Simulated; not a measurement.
# Li2Ca2N2, r2SCAN: a self-consistent calculation at fixed positions

Program: an electronic-structure code (development build), plane waves with its own PAW datasets. The cell is a known structure type with other elements put in, at an estimated volume, with no exact symmetry. It was generated, and needn't be a real material.

## Input

Lengths are in Å, energies in eV and positions fractional. Keys for the starting density, mixing and convergence are left out.

```yaml
crystal:
  lattice:
    - [3.44953527, 0.01799982, 0.00026259]
    - [0.01799982, 3.47637497, -0.03242644]
    - [0.0005559, -0.06864904, 7.38387075]
  atoms:
    - { symbol: Li, position: [0.008942, 0.492939, 0.085606] }
    - { symbol: Li, position: [0.520022, 0.973705, 0.930019] }
    - { symbol: Ca, position: [0.991509, 0.475817, 0.644439] }
    - { symbol: Ca, position: [0.510353, 0.993355, 0.361428] }
    - { symbol: "N", position: [0.005069, 0.52287, 0.342516] }
    - { symbol: "N", position: [0.489124, 0.00569, 0.672994] }
kpoints:
  mp_grid: { grid: [5, 5, 3], shift: [0.0, 0.0, 0.0] }
magnetization:
  spin_polarized: false
scf:
  occupations: { method: methfessel_paxton, width: 0.0193 }
  lower_state_search: "off"
hamiltonian:
  pseudopotentials: { kind: paw }
  xc: r2scan
basis:
  ecutwfc: 500
```

## Result

- Free energy: -4825.3532 eV per cell, -804.2255 eV per atom (its zero depends on the PAW datasets)
- Energy extrapolated to zero smearing: -4825.3532 eV per cell
- Valence electrons: 36
- k-points at the start of the run: 38
- Spin: not polarised

Electrons near each atom are the smooth valence density's integral over a sphere (radii in Å: Li 1.40, Ca 1.40, N 1.02). The spheres may overlap, only waves up to 11 Å⁻¹ are summed, and the values aren't ionic charges.

| Atom | Electrons |
|---|---|
| Li 1 | 3.03 |
| Li 2 | 3.01 |
| Ca 3 | 8.76 |
| Ca 4 | 8.74 |
| N 5 | 4.77 |
| N 6 | 4.74 |

Long-wave Fourier components of the smooth valence density, as the integral over the cell of the density times exp(-iG·r), in electrons:

| h k l | d, Å | Re | Im |
|---|---|---|---|
| 0 0 1 | 7.383 | -11.5 | 0.23 |
| 0 0 2 | 3.692 | -4.73 | 0.30 |
| 0 1 0 | 3.476 | 0.07 | -0.04 |
| 1 0 0 | 3.449 | 0.04 | 0.47 |
| 0 1 -1 | 3.167 | -1.13 | 1.29 |
| 1 0 1 | 3.126 | -0.21 | 0.79 |
| 1 0 -1 | 3.125 | -0.25 | -1.07 |
| 0 1 1 | 3.122 | 1.43 | -0.56 |
| 0 1 -2 | 2.554 | 1.76 | -7.09 |
| 1 0 2 | 2.521 | -0.51 | -7.10 |
| 1 0 -2 | 2.520 | 0.24 | 7.33 |
| 0 1 2 | 2.507 | -1.53 | 7.33 |
| 1 1 0 | 2.461 | -18.2 | -0.47 |
| 0 0 3 | 2.461 | 14.2 | -1.32 |

This state isn't known to be the ground state.
